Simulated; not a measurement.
# O2AgCo, HSE06: a self-consistent calculation at fixed positions

Program: an electronic-structure code (development build), plane waves with its own PAW datasets. The cell is a known structure type with other elements put in, at an estimated volume. It was generated, and needn't be a real material.

## Input

Lengths are in Å, energies in eV and positions fractional. Keys for the starting density, mixing and convergence are left out.

```yaml
crystal:
  lattice:
    - [1.447838, 2.507727, 0.0]
    - [-1.447838, 2.507727, 0.0]
    - [0.0, -1.671815, 5.979412]
  atoms:
    - { symbol: O, position: [0.125, 0.125, 0.375] }
    - { symbol: O, position: [0.875, 0.875, 0.625] }
    - { symbol: Ag, position: [0.0, 0.0, 0.0] }
    - { symbol: Co, position: [0.5, 0.5, 0.5], spin: 3.0 }
kpoints:
  mp_grid: { grid: [4, 4, 2], shift: [0, 0, 0] }
magnetization:
  spin_polarized: true
scf:
  occupations: { method: fermi_dirac }
hamiltonian:
  pseudopotentials: { kind: paw }
  xc: hse06
basis:
  ecutwfc: 420
```

## Result

The hybrid ran on the mesh above. Its free energy and density were then corrected to a 7×7×3 mesh, by adding the change that a PBE run showed between the two meshes.

- Free energy: -13850.1477 eV per cell, -3462.5369 eV per atom (its zero depends on the PAW datasets)
- Valence electrons: 48
- k-points at the start of the run: 14
- Spin: collinear, with every site's spin moment under 0.01 μB

Electrons near each atom are the smooth valence density's integral over a sphere (radii in Å: O 0.95, Ag 1.40, Co 1.39). The spheres may overlap, only waves up to 11 Å⁻¹ are summed, and the values aren't ionic charges.

| Atom | Electrons |
|---|---|
| O 1 | 5.83 |
| O 2 | 5.83 |
| Ag 3 | 18.02 |
| Co 4 | 18.80 |

Long-wave Fourier components of the smooth valence density, as its integral over the cell times exp(-iG·r), in electrons:

| h k l | d, Å | Re | Im |
|---|---|---|---|
| 0 0 1 | 5.979 | -6.50 | 0.00 |
| 0 0 2 | 2.990 | 25.0 | 0.00 |
| 1 1 -1 | 2.484 | 5.02 | 0.00 |
| 0 1 0 | 2.484 | 5.01 | 0.00 |
| 1 0 0 | 2.484 | 5.01 | 0.00 |
| 1 1 0 | 2.415 | 21.6 | 0.00 |
| 0 1 -1 | 2.415 | 21.6 | 0.00 |
| 1 0 -1 | 2.415 | 21.6 | 0.00 |
| 1 1 -2 | 2.189 | 13.0 | 0.00 |
| 0 1 1 | 2.189 | 13.0 | 0.00 |
| 1 0 1 | 2.189 | 13.0 | 0.00 |
| 1 1 1 | 2.055 | -5.47 | 0.00 |
| 0 1 -2 | 2.055 | -5.47 | 0.00 |
| 1 0 -2 | 2.055 | -5.47 | 0.00 |

This state isn't known to be the ground state. A hybrid can settle in a wrong state on a partly filled d or f shell, so these values are doubtful.
